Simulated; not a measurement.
# Ce2O2S2, a composed functional: a self-consistent calculation at fixed positions

Program: an electronic-structure code (development build), plane waves with its own PAW datasets. The cell is a known structure type with other elements put in, then strained and with its atoms displaced. It was generated, and needn't be a real material.

## Input

Lengths are in Å, energies in eV and positions fractional. Keys for the starting density, mixing and convergence are left out.

```yaml
crystal:
  lattice:
    - [4.064889, -0.001053, -0.004628]
    - [-0.001053, 4.04995, 0.005307]
    - [-0.008062, 0.009245, 7.086702]
  atoms:
    - { symbol: Ce, position: [0.037184, 0.519669, 0.209178], spin: 1.0 }
    - { symbol: Ce, position: [0.455304, 0.980249, 0.798834], spin: 1.0 }
    - { symbol: O, position: [0.007772, 0.026107, 0.011023] }
    - { symbol: O, position: [0.515685, 0.49406, 0.020863] }
    - { symbol: S, position: [0.014261, 0.477398, 0.627292] }
    - { symbol: S, position: [0.507925, 0.976074, 0.36252] }
kpoints:
  mp_grid: { grid: [3, 3, 2], shift: [0, 0, 0] }
magnetization:
  spin_polarized: true
scf:
  occupations: { method: fermi_dirac }
hamiltonian:
  pseudopotentials: { kind: paw }
  xc:
    exchange: hjs_pbesol
    correlation: pbesol
    exx: { coeff: 0.211, omega: 0.224 }
basis:
  ecutwfc: 420
```

## Result

The hybrid ran on the mesh above. Its free energy and density were then corrected to a 5×5×3 mesh, by adding the change that a PBEsol run showed between the two meshes.

- Free energy: -15929.0064 eV per cell, -2654.8344 eV per atom (its zero depends on the PAW datasets)
- Valence electrons: 48
- k-points at the start of the run: 10
- Spin: collinear, with every site's spin moment under 0.01 μB

Electrons near each atom are the smooth valence density's integral over a sphere (radii in Å: Ce 1.40, O 0.95, S 1.32). The spheres may overlap, only waves up to 11 Å⁻¹ are summed, and the values aren't ionic charges.

| Atom | Electrons |
|---|---|
| Ce 1 | 9.07 |
| Ce 2 | 9.00 |
| O 3 | 5.60 |
| O 4 | 5.59 |
| S 5 | 5.24 |
| S 6 | 5.24 |

Long-wave Fourier components of the smooth valence density, as its integral over the cell times exp(-iG·r), in electrons:

| h k l | d, Å | Re | Im |
|---|---|---|---|
| 0 0 1 | 7.087 | 9.80 | -1.55 |
| 1 0 0 | 4.065 | 0.09 | -3.34 |
| 0 1 0 | 4.050 | -0.09 | 0.64 |
| 0 0 2 | 3.543 | -0.45 | -1.53 |
| 1 0 -1 | 3.530 | -0.96 | 4.69 |
| 1 0 1 | 3.523 | 0.29 | -5.58 |
| 0 1 1 | 3.520 | 1.07 | 5.45 |
| 0 1 -1 | 3.512 | -0.30 | -6.66 |
| 1 -1 0 | 2.870 | -4.12 | 0.77 |
| 1 1 0 | 2.868 | -3.73 | -1.76 |
| 1 0 -2 | 2.674 | 0.21 | 8.97 |
| 0 1 2 | 2.670 | -0.80 | 6.69 |
| 1 0 2 | 2.668 | 0.09 | -5.48 |
| 0 1 -2 | 2.663 | 0.78 | -9.85 |

This state isn't known to be the ground state. An open f shell has many self-consistent states, and a run often ends in a higher one.
